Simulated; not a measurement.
# ScCr, a composed functional: a self-consistent calculation at fixed positions

Program: an electronic-structure code (development build), plane waves with its own PAW datasets. The cell is a known structure type with other elements put in, then strained and with its atoms displaced. It was generated, and needn't be a real material.

## Input

Lengths are in Å, energies in eV and positions fractional. Keys for the starting density, mixing and convergence are left out.

```yaml
crystal:
  lattice:
    - [3.123244, -0.014418, -0.018903]
    - [-0.014418, 3.151645, -0.010454]
    - [-0.018903, -0.010454, 3.182572]
  atoms:
    - { symbol: Sc, position: [0.489202, 0.506003, 0.496515] }
    - { symbol: Cr, position: [0.002126, 0.972195, 0.970089] }
kpoints:
  mp_grid: { grid: [6, 6, 6], shift: [0.0, 0.5, 0.5] }
magnetization:
  spin_polarized: false
scf:
  occupations: { method: fermi_dirac }
  lower_state_search: "off"
hamiltonian:
  pseudopotentials: { kind: paw }
  xc: { exchange: r2scan, correlation: pbe }
basis:
  ecutwfc: 500
```

## Result

- Free energy: -5520.8764 eV per cell, -2760.4382 eV per atom (its zero depends on the PAW datasets)
- Energy extrapolated to zero smearing: -5520.7960 eV per cell
- Valence electrons: 25
- k-points at the start of the run: 108
- Spin: not polarised

Electrons near each atom are the smooth valence density's integral over a sphere (radii in Å: Sc 1.40, Cr 1.40). The spheres may overlap, only waves up to 11 Å⁻¹ are summed, and the values aren't ionic charges.

| Atom | Electrons |
|---|---|
| Sc 1 | 9.92 |
| Cr 2 | 13.43 |

Long-wave Fourier components of the smooth valence density, as its integral over the cell times exp(-iG·r), in electrons:

| h k l | d, Å | Re | Im |
|---|---|---|---|
| 0 0 1 | 3.182 | 2.91 | 1.69 |
| 0 1 0 | 3.151 | 2.93 | 1.95 |
| 1 0 0 | 3.123 | 3.07 | -0.58 |
| 0 1 -1 | 2.247 | 12.1 | -0.38 |
| 1 0 -1 | 2.243 | 11.9 | -1.26 |
| 0 1 1 | 2.232 | 11.5 | 2.54 |
| 1 -1 0 | 2.229 | 11.8 | -0.88 |
| 1 0 1 | 2.216 | 11.8 | 1.68 |
| 1 1 0 | 2.208 | 11.8 | 1.31 |
| 1 -1 -1 | 1.829 | 1.91 | -2.43 |
| 1 1 -1 | 1.825 | 2.31 | -0.18 |
| 1 -1 1 | 1.822 | 2.33 | -0.45 |
| 1 1 1 | 1.803 | 1.95 | 1.78 |
| 0 0 2 | 1.591 | 7.38 | 1.95 |

This state isn't known to be the ground state.
